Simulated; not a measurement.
# In4Cl4Te4, PBE: a self-consistent calculation at fixed positions

Program: an electronic-structure code (development build), plane waves with its own PAW datasets. The cell is a known structure type with other elements put in, then strained and with its atoms displaced. It was generated, and needn't be a real material.

## Input

Lengths are in Å, energies in eV and positions fractional. Keys for the starting density, mixing and convergence are left out.

```yaml
crystal:
  lattice:
    - [6.080527, 0.099819, -0.025738]
    - [0.246749, 14.865854, -0.150049]
    - [-0.017953, -0.042341, 4.106761]
  atoms:
    - { symbol: In, position: [0.02028, 0.306184, 0.983385] }
    - { symbol: In, position: [0.989314, 0.687888, 0.01411] }
    - { symbol: In, position: [0.510436, 0.181118, 0.497151] }
    - { symbol: In, position: [0.4929, 0.809282, 0.495115] }
    - { symbol: Cl, position: [0.263225, 0.432118, 0.002912] }
    - { symbol: Cl, position: [0.72201, 0.575618, 0.969275] }
    - { symbol: Cl, position: [0.749349, 0.071311, 0.505097] }
    - { symbol: Cl, position: [0.228071, 0.927891, 0.553494] }
    - { symbol: Te, position: [0.262796, 0.150767, 0.989518] }
    - { symbol: Te, position: [0.754318, 0.849959, 0.014274] }
    - { symbol: Te, position: [0.758244, 0.337904, 0.496038] }
    - { symbol: Te, position: [0.253697, 0.645961, 0.490422] }
kpoints:
  mp_grid: { grid: [3, 2, 5], shift: [0.5, 0.5, 0.0] }
magnetization:
  spin_polarized: false
scf:
  occupations: { method: fermi_dirac }
  lower_state_search: "off"
hamiltonian:
  pseudopotentials: { kind: paw }
  xc: pbe
basis:
  ecutwfc: 420
```

## Result

- Free energy: -54635.3278 eV per cell, -4552.9440 eV per atom (its zero depends on the PAW datasets)
- Energy extrapolated to zero smearing: -54635.3278 eV per cell
- Valence electrons: 144
- k-points at the start of the run: 15
- Spin: not polarised

Electrons near each atom are the smooth valence density's integral over a sphere (radii in Å: In 1.40, Cl 1.28, Te 1.40). The spheres may overlap, only waves up to 11 Å⁻¹ are summed, and the values aren't ionic charges.

| Atom | Electrons |
|---|---|
| In 1 | 11.64 |
| In 2 | 11.62 |
| In 3 | 11.86 |
| In 4 | 11.58 |
| Cl 5 | 6.19 |
| Cl 6 | 6.21 |
| Cl 7 | 6.35 |
| Cl 8 | 6.22 |
| Te 9 | 14.29 |
| Te 10 | 14.20 |
| Te 11 | 14.23 |
| Te 12 | 14.18 |

Long-wave Fourier components of the smooth valence density, as its integral over the cell times exp(-iG·r), in electrons:

| h k l | d, Å | Re | Im |
|---|---|---|---|
| 0 1 0 | 14.857 | 1.30 | -0.47 |
| 0 2 0 | 7.429 | -36.6 | -2.91 |
| 1 0 0 | 6.078 | -1.15 | -0.43 |
| 1 1 0 | 5.691 | -15.2 | 1.81 |
| 1 -1 0 | 5.562 | -14.1 | 1.64 |
| 0 3 0 | 4.952 | -0.53 | 3.42 |
| 1 2 0 | 4.782 | -29.6 | 1.14 |
| 1 -2 0 | 4.630 | 26.8 | -5.60 |
| 0 0 1 | 4.106 | 0.06 | 1.02 |
| 0 1 -1 | 3.978 | -6.59 | -0.45 |
| 0 1 1 | 3.937 | -1.66 | 1.59 |
| 1 3 0 | 3.903 | 33.3 | 3.73 |
| 1 -3 0 | 3.779 | 34.7 | -1.95 |
| 0 4 0 | 3.714 | -37.0 | -2.84 |

This state isn't known to be the ground state.
